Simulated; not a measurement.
# Te4S2Be2, RPBE: a self-consistent calculation at fixed positions

Program: an electronic-structure code (development build), plane waves with its own PAW datasets. The cell is a known structure type with other elements put in, at an estimated volume, with no exact symmetry. It was generated, and needn't be a real material.

## Input

Lengths are in Å, energies in eV and positions fractional. Keys for the starting density, mixing and convergence are left out.

```yaml
crystal:
  lattice:
    - [4.01758643, 0.11254375, -0.08215017]
    - [1.67603454, -11.71328039, -0.1199645]
    - [0.08237799, -0.02675546, -4.07648879]
  atoms:
    - { symbol: Te, position: [0.961807, 0.145563, 0.777469] }
    - { symbol: Te, position: [0.090804, 0.829756, 0.254881] }
    - { symbol: Te, position: [0.588968, 0.856704, 0.815279] }
    - { symbol: Te, position: [0.405592, 0.142327, 0.233188] }
    - { symbol: S, position: [0.27777, 0.414073, 0.760499] }
    - { symbol: S, position: [0.694364, 0.605977, 0.22514] }
    - { symbol: Be, position: [0.232766, 0.627314, 0.733648] }
    - { symbol: Be, position: [0.804351, 0.346594, 0.176675] }
kpoints:
  mp_grid: { grid: [5, 2, 5], shift: [0.0, 0.0, 0.5] }
magnetization:
  spin_polarized: false
scf:
  occupations: { method: fermi_dirac }
  lower_state_search: "off"
hamiltonian:
  pseudopotentials: { kind: paw }
  xc: rpbe
basis:
  ecutwfc: 420
```

## Result

- Free energy: -29947.7142 eV per cell, -3743.4643 eV per atom (its zero depends on the PAW datasets)
- Energy extrapolated to zero smearing: -29947.6145 eV per cell
- Valence electrons: 80
- k-points at the start of the run: 26
- Spin: not polarised

Electrons near each atom are the smooth valence density's integral over a sphere (radii in Å: Te 1.40, S 1.32, Be 1.31). The spheres may overlap, only waves up to 11 Å⁻¹ are summed, and the values aren't ionic charges.

| Atom | Electrons |
|---|---|
| Te 1 | 14.19 |
| Te 2 | 14.13 |
| Te 3 | 14.15 |
| Te 4 | 14.18 |
| S 5 | 5.04 |
| S 6 | 5.04 |
| Be 7 | 1.05 |
| Be 8 | 1.00 |

Long-wave Fourier components of the smooth valence density, as its integral over the cell times exp(-iG·r), in electrons:

| h k l | d, Å | Re | Im |
|---|---|---|---|
| 0 1 0 | 11.755 | 24.1 | 1.76 |
| 0 2 0 | 5.877 | -13.6 | -2.21 |
| 0 0 1 | 4.074 | 8.64 | -0.89 |
| 1 0 0 | 3.991 | -0.14 | -4.03 |
| 0 3 0 | 3.918 | -39.0 | -5.30 |
| 1 1 0 | 3.917 | -4.34 | -2.18 |
| 0 1 1 | 3.867 | 8.68 | 0.96 |
| 0 1 -1 | 3.831 | -1.24 | 0.28 |
| 1 -1 0 | 3.655 | 5.66 | 0.17 |
| 1 2 0 | 3.491 | -3.20 | -0.44 |
| 0 2 1 | 3.372 | -6.94 | 4.87 |
| 0 2 -1 | 3.325 | 4.23 | -2.90 |
| 1 -2 0 | 3.140 | -4.31 | 3.15 |
| 1 3 0 | 2.969 | -10.7 | -0.23 |

This state isn't known to be the ground state.
